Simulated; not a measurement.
# Pt4Hg2Se6, PBE: a self-consistent calculation at fixed positions

Program: an electronic-structure code (development build), plane waves with its own PAW datasets. The cell is strained, with displaced atoms. It was generated, and needn't be a real material.

## Input

Lengths are in Å, energies in eV and positions fractional. Keys for the starting density, mixing and convergence are left out.

```yaml
crystal:
  lattice:
    - [7.447522, 0.026794, 0.031762]
    - [0.026794, 7.240437, 0.064432]
    - [0.022891, 0.046436, 5.34021]
  atoms:
    - { symbol: Pt, position: [0.0078, 0.982967, 0.994573] }
    - { symbol: Pt, position: [0.489033, 0.003811, 0.001701] }
    - { symbol: Pt, position: [0.005012, 0.50385, 0.987704] }
    - { symbol: Pt, position: [0.506612, 0.498271, 0.99712] }
    - { symbol: Hg, position: [0.324548, 0.663221, 0.350363] }
    - { symbol: Hg, position: [0.66265, 0.340797, 0.647277] }
    - { symbol: Se, position: [0.825499, 0.184256, 0.245968] }
    - { symbol: Se, position: [0.815331, 0.641372, 0.237894] }
    - { symbol: Se, position: [0.349194, 0.162454, 0.253595] }
    - { symbol: Se, position: [0.185711, 0.822211, 0.735607] }
    - { symbol: Se, position: [0.641466, 0.803564, 0.75224] }
    - { symbol: Se, position: [0.180793, 0.360444, 0.744395] }
kpoints:
  mp_grid: { grid: [3, 3, 4], shift: [0.5, 0.5, 0.0] }
magnetization:
  spin_polarized: false
scf:
  occupations: { method: fermi_dirac }
  lower_state_search: "off"
hamiltonian:
  pseudopotentials: { kind: paw }
  xc: pbe
basis:
  ecutwfc: 420
```

## Result

- Free energy: -110527.3425 eV per cell, -9210.6119 eV per atom (its zero depends on the PAW datasets)
- Energy extrapolated to zero smearing: -110527.2146 eV per cell
- Valence electrons: 208
- k-points at the start of the run: 19
- Spin: not polarised

Electrons near each atom are the smooth valence density's integral over a sphere (radii in Å: Pt 1.40, Hg 1.40, Se 1.40). The spheres may overlap, only waves up to 11 Å⁻¹ are summed, and the values aren't ionic charges.

| Atom | Electrons |
|---|---|
| Pt 1 | 16.95 |
| Pt 2 | 17.34 |
| Pt 3 | 17.34 |
| Pt 4 | 16.83 |
| Hg 5 | 18.58 |
| Hg 6 | 18.59 |
| Se 7 | 14.89 |
| Se 8 | 15.12 |
| Se 9 | 15.39 |
| Se 10 | 15.10 |
| Se 11 | 15.01 |
| Se 12 | 15.24 |

Long-wave Fourier components of the smooth valence density, as the integral over the cell of the density times exp(-iG·r), in electrons:

| h k l | d, Å | Re | Im |
|---|---|---|---|
| 1 0 0 | 7.447 | -11.0 | -3.30 |
| 0 1 0 | 7.239 | -13.1 | 3.01 |
| 0 0 1 | 5.339 | 40.0 | 1.64 |
| 1 1 0 | 5.210 | 7.81 | -3.88 |
| 1 -1 0 | 5.172 | -9.17 | -5.68 |
| 1 0 1 | 4.357 | 13.5 | 1.26 |
| 0 1 1 | 4.334 | 3.49 | -1.84 |
| 1 0 -1 | 4.322 | 4.45 | 2.29 |
| 0 1 -1 | 4.261 | 14.5 | 4.90 |
| 1 1 1 | 3.764 | -18.9 | -0.07 |
| 1 -1 -1 | 3.728 | 13.1 | -4.99 |
| 2 0 0 | 3.724 | -2.32 | -2.26 |
| 1 -1 1 | 3.703 | 4.53 | -0.85 |
| 1 1 -1 | 3.695 | -17.8 | -0.67 |

This state isn't known to be the ground state.
